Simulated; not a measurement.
# K2H8B2, LDA: a self-consistent calculation at fixed positions

Program: an electronic-structure code (development build), plane waves with its own PAW datasets. The cell is strained, with displaced atoms. It was generated, and needn't be a real material.

## Input

Lengths are in Å, energies in eV and positions fractional. Keys for the starting density, mixing and convergence are left out.

```yaml
crystal:
  lattice:
    - [4.735411, 0.153265, 0.174887]
    - [0.153265, 4.727496, 0.102283]
    - [0.245352, 0.143494, 6.15855]
  atoms:
    - { symbol: K, position: [0.761852, 0.23518, 0.260995] }
    - { symbol: K, position: [0.225389, 0.760479, 0.744152] }
    - { symbol: H, position: [0.24937, 0.563046, 0.14739] }
    - { symbol: H, position: [0.948667, 0.260158, 0.636819] }
    - { symbol: H, position: [0.272973, 0.973929, 0.151334] }
    - { symbol: H, position: [0.533702, 0.252633, 0.646334] }
    - { symbol: H, position: [0.753236, 0.443559, 0.866182] }
    - { symbol: H, position: [0.456243, 0.744702, 0.371149] }
    - { symbol: H, position: [0.767188, 0.054213, 0.863931] }
    - { symbol: H, position: [0.034411, 0.754512, 0.3618] }
    - { symbol: B, position: [0.740991, 0.268575, 0.735137] }
    - { symbol: B, position: [0.26309, 0.752183, 0.248045] }
kpoints:
  mp_grid: { grid: [4, 4, 3], shift: [0.0, 0.0, 0.5] }
magnetization:
  spin_polarized: false
scf:
  occupations: { method: gaussian, width: 0.0369 }
  lower_state_search: "off"
hamiltonian:
  pseudopotentials: { kind: paw }
  xc: lda
basis:
  ecutwfc: 420
```

## Result

- Free energy: -3420.8187 eV per cell, -285.0682 eV per atom (its zero depends on the PAW datasets)
- Energy extrapolated to zero smearing: -3420.8187 eV per cell
- Valence electrons: 32
- k-points at the start of the run: 26
- Spin: not polarised

Electrons near each atom are the smooth valence density's integral over a sphere (radii in Å: K 1.40, H 0.66, B 1.15). The spheres may overlap, only waves up to 11 Å⁻¹ are summed, and the values aren't ionic charges.

| Atom | Electrons |
|---|---|
| K 1 | 7.84 |
| K 2 | 7.84 |
| H 3 | 0.83 |
| H 4 | 0.84 |
| H 5 | 0.78 |
| H 6 | 0.79 |
| H 7 | 0.78 |
| H 8 | 0.75 |
| H 9 | 0.73 |
| H 10 | 0.75 |
| B 11 | 3.73 |
| B 12 | 3.69 |

Long-wave Fourier components of the smooth valence density, as its integral over the cell times exp(-iG·r), in electrons:

| h k l | d, Å | Re | Im |
|---|---|---|---|
| 0 0 1 | 6.141 | -1.08 | -0.03 |
| 1 0 0 | 4.718 | 1.21 | 0.14 |
| 0 1 0 | 4.717 | 0.84 | -0.05 |
| 1 0 1 | 3.884 | 4.87 | 0.33 |
| 0 1 1 | 3.818 | -4.87 | -0.27 |
| 0 1 -1 | 3.668 | 4.89 | 0.73 |
| 1 0 -1 | 3.613 | -4.91 | -0.88 |
| 1 1 0 | 3.444 | 16.6 | 0.26 |
| 1 -1 0 | 3.237 | -15.5 | -0.48 |
| 1 1 1 | 3.119 | -1.08 | 0.13 |
| 0 0 2 | 3.071 | -14.3 | 0.10 |
| 1 1 -1 | 2.901 | -0.18 | -0.14 |
| 1 -1 1 | 2.891 | 2.67 | 0.03 |
| 1 -1 -1 | 2.837 | -1.60 | -0.06 |

This state isn't known to be the ground state.
